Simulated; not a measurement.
# Ge2Se4, PBE: a self-consistent calculation at fixed positions

Program: an electronic-structure code (development build), plane waves with its own PAW datasets. The cell is strained, with displaced atoms. It was generated, and needn't be a real material.

## Input

Lengths are in Å, energies in eV and positions fractional. Keys for the starting density, mixing and convergence are left out.

```yaml
crystal:
  lattice:
    - [-0.01, 5.48761, 0.007973]
    - [5.489926, -0.01, -0.001801]
    - [2.741588, 2.731611, -4.939863]
  atoms:
    - { symbol: Ge, position: [0.504717, 0.505132, 0.012721] }
    - { symbol: Se, position: [0.464696, 0.980836, 0.696293] }
    - { symbol: Se, position: [0.072255, 0.102759, 0.258352] }
    - { symbol: Se, position: [0.874523, 0.368528, 0.738294] }
    - { symbol: Se, position: [0.664011, 0.62764, 0.27775] }
    - { symbol: Ge, position: [0.241939, 0.770969, 0.487779] }
kpoints:
  mp_grid: { grid: [4, 4, 4], shift: [0.0, 0.0, 0.5] }
magnetization:
  spin_polarized: false
scf:
  occupations: { method: fermi_dirac }
  lower_state_search: "off"
hamiltonian:
  pseudopotentials: { kind: paw }
  xc: pbe
basis:
  ecutwfc: 420
```

## Result

- Free energy: -30466.5854 eV per cell, -5077.7642 eV per atom (its zero depends on the PAW datasets)
- Energy extrapolated to zero smearing: -30466.5688 eV per cell
- Valence electrons: 92
- k-points at the start of the run: 32
- Spin: not polarised

Electrons near each atom are the smooth valence density's integral over a sphere (radii in Å: Ge 1.40, Se 1.40). The spheres may overlap, only waves up to 11 Å⁻¹ are summed, and the values aren't ionic charges.

| Atom | Electrons |
|---|---|
| Ge 1 | 12.86 |
| Se 2 | 14.83 |
| Se 3 | 14.99 |
| Se 4 | 15.01 |
| Se 5 | 14.93 |
| Ge 6 | 13.04 |

Long-wave Fourier components of the smooth valence density, as its integral over the cell times exp(-iG·r), in electrons:

| h k l | d, Å | Re | Im |
|---|---|---|---|
| 0 0 1 | 4.943 | -8.56 | -2.36 |
| 1 0 0 | 4.804 | -9.53 | 0.91 |
| 0 1 1 | 4.801 | -5.10 | -9.40 |
| 0 1 0 | 4.798 | -4.42 | 5.24 |
| 1 0 1 | 4.792 | -10.1 | 3.23 |
| 1 -1 0 | 3.888 | -0.23 | -3.18 |
| 1 1 1 | 3.874 | -2.52 | -9.54 |
| 1 -1 -1 | 3.060 | 21.0 | 45.1 |
| 1 -1 1 | 3.052 | 21.3 | -40.2 |
| 1 1 0 | 3.051 | 11.7 | -36.6 |
| 1 1 2 | 3.047 | 25.3 | 38.0 |
| 1 0 -1 | 2.829 | -4.70 | 13.9 |
| 0 1 2 | 2.826 | -13.9 | 9.75 |
| 0 1 -1 | 2.825 | -20.7 | -11.7 |

This state isn't known to be the ground state.
